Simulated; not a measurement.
# ZnPtC6N6, a composed functional: a self-consistent calculation at fixed positions

Program: an electronic-structure code (development build), plane waves with its own PAW datasets. The cell is strained, with displaced atoms. It was generated, and needn't be a real material.

## Input

Lengths are in Å, energies in eV and positions fractional. Keys for the starting density, mixing and convergence are left out.

```yaml
crystal:
  lattice:
    - [-0.0023301, 5.26198172, 5.21062462]
    - [5.24914032, -0.01922211, 5.22751662]
    - [5.19712725, 5.22686065, 0.03279096]
  atoms:
    - { symbol: Zn, position: [0.49408461, 0.49093369, 0.50076197] }
    - { symbol: Pt, position: [0.0095332, 0.01094982, 0.99463798] }
    - { symbol: C, position: [0.19700295, 0.18097319, 0.80414153] }
    - { symbol: C, position: [0.79850974, 0.81024762, 0.19952236] }
    - { symbol: C, position: [0.80518017, 0.20069034, 0.19480253] }
    - { symbol: C, position: [0.18931822, 0.81074261, 0.79829617] }
    - { symbol: C, position: [0.19461275, 0.80920872, 0.18167598] }
    - { symbol: C, position: [0.80197149, 0.18850288, 0.81046869] }
    - { symbol: "N", position: [0.27359569, 0.31010052, 0.71135073] }
    - { symbol: "N", position: [0.71700875, 0.71163688, 0.28742236] }
    - { symbol: "N", position: [0.71007903, 0.29909727, 0.28929496] }
    - { symbol: "N", position: [0.30675756, 0.70954051, 0.69676522] }
    - { symbol: "N", position: [0.28883759, 0.69230022, 0.31513668] }
    - { symbol: "N", position: [0.69360979, 0.29860837, 0.70520264] }
kpoints:
  mp_grid: { grid: [3, 3, 3], shift: [0.5, 0.5, 0.5] }
magnetization:
  spin_polarized: false
scf:
  occupations: { method: fermi_dirac }
  lower_state_search: "off"
hamiltonian:
  pseudopotentials: { kind: paw }
  xc: { exchange: { pbe: 0.35, rpbe: 0.65 }, correlation: pbe }
basis:
  ecutwfc: 420
```

## Result

- Free energy: -19663.3464 eV per cell, -1404.5247 eV per atom (its zero depends on the PAW datasets)
- Energy extrapolated to zero smearing: -19663.3464 eV per cell
- Valence electrons: 84
- k-points at the start of the run: 14
- Spin: not polarised

Electrons near each atom are the smooth valence density's integral over a sphere (radii in Å: Zn 1.40, Pt 1.40, C 1.06, N 1.02). The spheres may overlap, only waves up to 11 Å⁻¹ are summed, and the values aren't ionic charges.

| Atom | Electrons |
|---|---|
| Zn 1 | 11.42 |
| Pt 2 | 17.83 |
| C 3 | 5.14 |
| C 4 | 5.59 |
| C 5 | 5.32 |
| C 6 | 5.03 |
| C 7 | 4.55 |
| C 8 | 4.79 |
| N 9 | 5.52 |
| N 10 | 5.94 |
| N 11 | 5.75 |
| N 12 | 5.57 |
| N 13 | 5.23 |
| N 14 | 5.42 |

Long-wave Fourier components of the smooth valence density, as its integral over the cell times exp(-iG·r), in electrons:

| h k l | d, Å | Re | Im |
|---|---|---|---|
| 0 1 0 | 6.069 | 4.05 | -1.46 |
| 1 0 0 | 6.043 | 4.64 | -1.23 |
| 1 1 1 | 6.040 | 4.48 | -2.07 |
| 0 0 1 | 5.989 | 4.02 | 0.70 |
| 1 0 1 | 5.254 | 44.1 | 0.32 |
| 0 1 1 | 5.224 | 43.3 | -0.64 |
| 1 1 0 | 5.202 | 42.8 | -0.82 |
| 1 -1 0 | 3.724 | 14.1 | 0.39 |
| 1 2 1 | 3.704 | 13.3 | 0.96 |
| 2 1 1 | 3.703 | 13.1 | -2.22 |
| 0 1 -1 | 3.691 | 14.4 | -1.76 |
| 1 1 2 | 3.685 | 14.0 | -0.28 |
| 1 0 -1 | 3.669 | 12.6 | 0.40 |
| 1 -1 1 | 3.173 | 3.33 | 0.06 |

This state isn't known to be the ground state.
